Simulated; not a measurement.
# Ca8, r2SCAN: a self-consistent calculation at fixed positions

Program: an electronic-structure code (development build), plane waves with its own PAW datasets. The cell is strained, with displaced atoms. It was generated, and needn't be a real material.

## Input

Lengths are in Å, energies in eV and positions fractional. Keys for the starting density, mixing and convergence are left out.

```yaml
crystal:
  lattice:
    - [1.984167, 3.397094, -6.487228]
    - [-4.159979, 6.836448, -0.036152]
    - [2.102121, 3.396809, 6.523078]
  atoms:
    - { symbol: Ca, position: [0.034431, 0.144894, 0.289435] }
    - { symbol: Ca, position: [0.036713, 0.676877, 0.305034] }
    - { symbol: Ca, position: [0.574332, 0.141463, 0.816421] }
    - { symbol: Ca, position: [0.56488, 0.639107, 0.775537] }
    - { symbol: Ca, position: [0.508013, 0.295144, 0.268679] }
    - { symbol: Ca, position: [0.449205, 0.832959, 0.232773] }
    - { symbol: Ca, position: [0.955245, 0.34698, 0.709752] }
    - { symbol: Ca, position: [0.947769, 0.856108, 0.671738] }
kpoints:
  mp_grid: { grid: [3, 3, 3], shift: [0.0, 0.5, 0.5] }
magnetization:
  spin_polarized: false
scf:
  occupations: { method: gaussian, width: 0.1306 }
  lower_state_search: "off"
hamiltonian:
  pseudopotentials: { kind: paw }
  xc: r2scan
basis:
  ecutwfc: 500
```

## Result

- Free energy: -14572.7681 eV per cell, -1821.5960 eV per atom (its zero depends on the PAW datasets)
- Energy extrapolated to zero smearing: -14572.7280 eV per cell
- Valence electrons: 80
- k-points at the start of the run: 14
- Spin: not polarised

Electrons near each atom are the smooth valence density's integral over a sphere (radii in Å: Ca 1.40). The spheres may overlap, only waves up to 11 Å⁻¹ are summed, and the values aren't ionic charges.

| Atom | Electrons |
|---|---|
| Ca 1 | 8.30 |
| Ca 2 | 8.29 |
| Ca 3 | 8.28 |
| Ca 4 | 8.28 |
| Ca 5 | 8.29 |
| Ca 6 | 8.29 |
| Ca 7 | 8.29 |
| Ca 8 | 8.30 |

Long-wave Fourier components of the smooth valence density, as its integral over the cell times exp(-iG·r), in electrons:

| h k l | d, Å | Re | Im |
|---|---|---|---|
| 0 1 0 | 7.088 | 3.71 | -0.26 |
| 1 0 -1 | 6.504 | 2.48 | -0.01 |
| 0 0 1 | 6.219 | -6.34 | -1.23 |
| 1 0 0 | 6.140 | 0.83 | 6.23 |
| 0 1 1 | 6.037 | 1.08 | -6.03 |
| 1 1 0 | 6.037 | 3.45 | 0.43 |
| 1 1 -1 | 4.829 | -2.63 | -0.21 |
| 1 -1 -1 | 4.756 | 0.72 | -0.76 |
| 1 1 1 | 3.962 | -0.44 | -3.66 |
| 0 1 -1 | 3.950 | 0.30 | 1.31 |
| 1 -1 0 | 3.910 | -2.27 | -2.05 |
| 1 2 0 | 3.830 | 2.58 | 3.21 |
| 0 2 1 | 3.812 | 1.36 | 3.49 |
| 1 0 -2 | 3.715 | 1.78 | 4.26 |

This state isn't known to be the ground state.
